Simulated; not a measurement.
# TlCs2F6Bi, PBEsol with spin-orbit coupling: a self-consistent calculation at fixed positions

Program: an electronic-structure code (development build), plane waves with its own PAW datasets. The cell is strained, with displaced atoms. It was generated, and needn't be a real material.

## Input

Lengths are in Å, energies in eV and positions fractional. Keys for the starting density, mixing and convergence are left out.

```yaml
crystal:
  lattice:
    - [-0.004071, 4.789721, 4.844521]
    - [4.705294, 0.01423, 4.82622]
    - [4.730484, 4.796609, -0.01096]
  atoms:
    - { symbol: Tl, position: [0.511315, 0.47822, 0.514205] }
    - { symbol: Cs, position: [0.245535, 0.240007, 0.257448] }
    - { symbol: Cs, position: [0.773171, 0.742647, 0.736771] }
    - { symbol: F, position: [0.780665, 0.224489, 0.236197] }
    - { symbol: F, position: [0.228722, 0.774508, 0.234136] }
    - { symbol: F, position: [0.222258, 0.790205, 0.781021] }
    - { symbol: F, position: [0.770431, 0.233483, 0.783006] }
    - { symbol: F, position: [0.232749, 0.197945, 0.770382] }
    - { symbol: F, position: [0.759749, 0.773641, 0.221958] }
    - { symbol: Bi, position: [0.000618, 0.00453, 0.989884] }
kpoints:
  mp_grid: { grid: [3, 4, 3], shift: [0.5, 0.5, 0.5] }
magnetization:
  noncollinear: true
  spin_orbit: true
scf:
  occupations: { method: fermi_dirac }
hamiltonian:
  pseudopotentials: { kind: paw_fr }
  xc: pbesol
basis:
  ecutwfc: 420
```

## Result

- Free energy: -39602.0636 eV per cell, -3960.2064 eV per atom (its zero depends on the PAW datasets)
- Energy extrapolated to zero smearing: -39602.0636 eV per cell
- Valence electrons: 88
- k-points at the start of the run: 18
- Spin: spinor wavefunctions, with every site's spin moment under 0.01 μB

Electrons near each atom are the smooth valence density's integral over a sphere (radii in Å: Tl 1.40, Cs 1.40, F 0.96, Bi 1.40). The spheres may overlap, only waves up to 11 Å⁻¹ are summed, and the values aren't ionic charges.

| Atom | Electrons |
|---|---|
| Tl 1 | 11.18 |
| Cs 2 | 6.67 |
| Cs 3 | 6.67 |
| F 4 | 6.68 |
| F 5 | 6.66 |
| F 6 | 6.73 |
| F 7 | 6.71 |
| F 8 | 6.71 |
| F 9 | 6.66 |
| Bi 10 | 13.08 |

Long-wave Fourier components of the smooth valence density, as its integral over the cell times exp(-iG·r), in electrons:

| h k l | d, Å | Re | Im |
|---|---|---|---|
| 0 0 1 | 5.538 | 6.47 | 1.36 |
| 1 0 0 | 5.527 | 7.73 | 0.67 |
| 1 1 1 | 5.521 | 7.41 | 0.48 |
| 0 1 0 | 5.499 | 9.09 | -1.57 |
| 1 1 0 | 4.841 | 23.5 | -2.01 |
| 1 0 1 | 4.786 | 23.0 | -0.04 |
| 0 1 1 | 4.720 | 23.4 | 1.63 |
| 2 1 1 | 3.406 | 13.3 | -3.18 |
| 0 1 -1 | 3.401 | 13.5 | 0.36 |
| 1 0 -1 | 3.390 | 13.1 | -0.72 |
| 1 2 1 | 3.369 | 14.3 | -0.51 |
| 1 1 2 | 3.368 | 13.3 | 5.25 |
| 1 -1 0 | 3.353 | 13.0 | -3.63 |
| 2 1 0 | 2.914 | -1.19 | -0.92 |

This state isn't known to be the ground state.
